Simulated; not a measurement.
# LuO6RuBa2, PBE: a self-consistent calculation at fixed positions

Program: an electronic-structure code (development build), plane waves with its own PAW datasets. The cell is strained, with displaced atoms. It was generated, and needn't be a real material.

## Input

Lengths are in Å, energies in eV and positions fractional. Keys for the starting density, mixing and convergence are left out.

```yaml
crystal:
  lattice:
    - [0.048818, 4.291889, 4.227025]
    - [4.257923, 0.051079, 4.224764]
    - [4.24356, 4.275266, 0.065441]
  atoms:
    - { symbol: Lu, position: [0.99436, 0.000723, 0.980953] }
    - { symbol: O, position: [0.744892, 0.276029, 0.248496] }
    - { symbol: O, position: [0.238394, 0.736028, 0.289316] }
    - { symbol: O, position: [0.257571, 0.735848, 0.730197] }
    - { symbol: O, position: [0.728983, 0.269943, 0.723248] }
    - { symbol: O, position: [0.272919, 0.279076, 0.722761] }
    - { symbol: O, position: [0.729653, 0.735611, 0.282882] }
    - { symbol: Ru, position: [0.524704, 0.508098, 0.492062] }
    - { symbol: Ba, position: [0.241005, 0.259992, 0.257372] }
    - { symbol: Ba, position: [0.771781, 0.723657, 0.746982] }
kpoints:
  mp_grid: { grid: [4, 4, 4], shift: [0.5, 0.5, 0.5] }
magnetization:
  spin_polarized: false
scf:
  occupations: { method: fermi_dirac }
  lower_state_search: "off"
hamiltonian:
  pseudopotentials: { kind: paw }
  xc: pbe
basis:
  ecutwfc: 420
```

## Result

- Free energy: -35923.1730 eV per cell, -3592.3173 eV per atom (its zero depends on the PAW datasets)
- Energy extrapolated to zero smearing: -35923.0427 eV per cell
- Valence electrons: 97
- k-points at the start of the run: 32
- Spin: not polarised

Electrons near each atom are the smooth valence density's integral over a sphere (radii in Å: Lu 1.40, O 0.95, Ru 1.40, Ba 1.40). The spheres may overlap, only waves up to 11 Å⁻¹ are summed, and the values aren't ionic charges.

| Atom | Electrons |
|---|---|
| Lu 1 | 23.05 |
| O 2 | 5.63 |
| O 3 | 5.60 |
| O 4 | 5.67 |
| O 5 | 5.72 |
| O 6 | 5.62 |
| O 7 | 5.75 |
| Ru 8 | 15.99 |
| Ba 9 | 7.36 |
| Ba 10 | 7.37 |

Long-wave Fourier components of the smooth valence density, as its integral over the cell times exp(-iG·r), in electrons:

| h k l | d, Å | Re | Im |
|---|---|---|---|
| 1 1 1 | 4.943 | 5.00 | 4.94 |
| 1 0 0 | 4.867 | 7.49 | 2.51 |
| 0 1 0 | 4.864 | 2.90 | 0.61 |
| 0 0 1 | 4.841 | 2.87 | 1.96 |
| 1 0 1 | 4.258 | 31.5 | 2.16 |
| 0 1 1 | 4.226 | 31.5 | 0.29 |
| 1 1 0 | 4.192 | 31.5 | -0.98 |
| 2 1 1 | 3.011 | 24.1 | -0.46 |
| 1 1 2 | 3.011 | 24.4 | 1.87 |
| 1 2 1 | 2.999 | 24.5 | 2.32 |
| 1 -1 0 | 2.987 | 24.3 | -1.92 |
| 0 1 -1 | 2.964 | 24.7 | -3.50 |
| 1 0 -1 | 2.954 | 24.0 | -1.68 |
| 2 1 2 | 2.583 | 8.51 | 7.10 |

This state isn't known to be the ground state.
